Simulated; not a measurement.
# Cu2P2Th, a composed functional: a self-consistent calculation at fixed positions

Program: an electronic-structure code (development build), plane waves with its own PAW datasets. The cell is a crystal's, with a point defect. It was generated, and needn't be a real material.

## Input

Lengths are in Å, energies in eV and positions fractional. Keys for the starting density, mixing and convergence are left out.

```yaml
crystal:
  lattice:
    - [1.988772, 3.481579, -0.005104]
    - [-1.949005, 3.458619, -0.018622]
    - [0.02171, -0.022, 6.353467]
  atoms:
    - { symbol: Cu, position: [0.351568, 0.298405, 0.293335] }
    - { symbol: P, position: [0.730665, 0.59315, 0.714036] }
    - { symbol: P, position: [0.316325, 0.385672, 0.628053] }
    - { symbol: Cu, position: [0.707196, 0.662882, 0.39884] }
    - { symbol: Th, position: [0.040144, 0.980521, 0.964875] }
kpoints:
  mp_grid: { grid: [3, 3, 2], shift: [0, 0, 0] }
magnetization:
  spin_polarized: false
scf:
  occupations: { method: fermi_dirac }
hamiltonian:
  pseudopotentials: { kind: paw }
  xc:
    exchange: pbe
    correlation: pbe
    exx: { coeff: 0.335, omega: 0.107 }
basis:
  ecutwfc: 420
```

## Result

The hybrid ran on the mesh above. Its free energy and density were then corrected to a 5×5×3 mesh, by adding the change that a PBE run showed between the two meshes.

- Free energy: -27996.4809 eV per cell, -5599.2962 eV per atom (its zero depends on the PAW datasets)
- Valence electrons: 60
- k-points at the start of the run: 10
- Spin: not polarised

Electrons near each atom are the smooth valence density's integral over a sphere (radii in Å: Cu 1.40, P 1.39, Th 1.40). The spheres may overlap, only waves up to 11 Å⁻¹ are summed, and the values aren't ionic charges.

| Atom | Electrons |
|---|---|
| Cu 1 | 18.95 |
| P 2 | 5.55 |
| P 3 | 5.10 |
| Cu 4 | 19.03 |
| Th 5 | 8.58 |

Long-wave Fourier components of the smooth valence density, as its integral over the cell times exp(-iG·r), in electrons:

| h k l | d, Å | Re | Im |
|---|---|---|---|
| 0 0 1 | 6.353 | -13.9 | -19.0 |
| 1 1 0 | 3.470 | -16.7 | 0.69 |
| 1 0 0 | 3.442 | -9.83 | 1.51 |
| 0 1 0 | 3.408 | -11.5 | -1.23 |
| 0 0 2 | 3.177 | -6.52 | 21.1 |
| 1 1 -1 | 3.054 | 9.05 | -9.95 |
| 1 1 1 | 3.036 | 20.2 | 18.2 |
| 1 0 1 | 3.030 | 6.22 | 2.50 |
| 1 0 -1 | 3.023 | 12.9 | -19.3 |
| 0 1 -1 | 3.015 | 18.4 | -12.5 |
| 0 1 1 | 2.991 | 5.82 | 1.82 |
| 1 1 -2 | 2.351 | 1.79 | -0.19 |
| 1 0 2 | 2.337 | 0.60 | 5.28 |
| 1 1 2 | 2.335 | 9.98 | -22.1 |

This state isn't known to be the ground state.
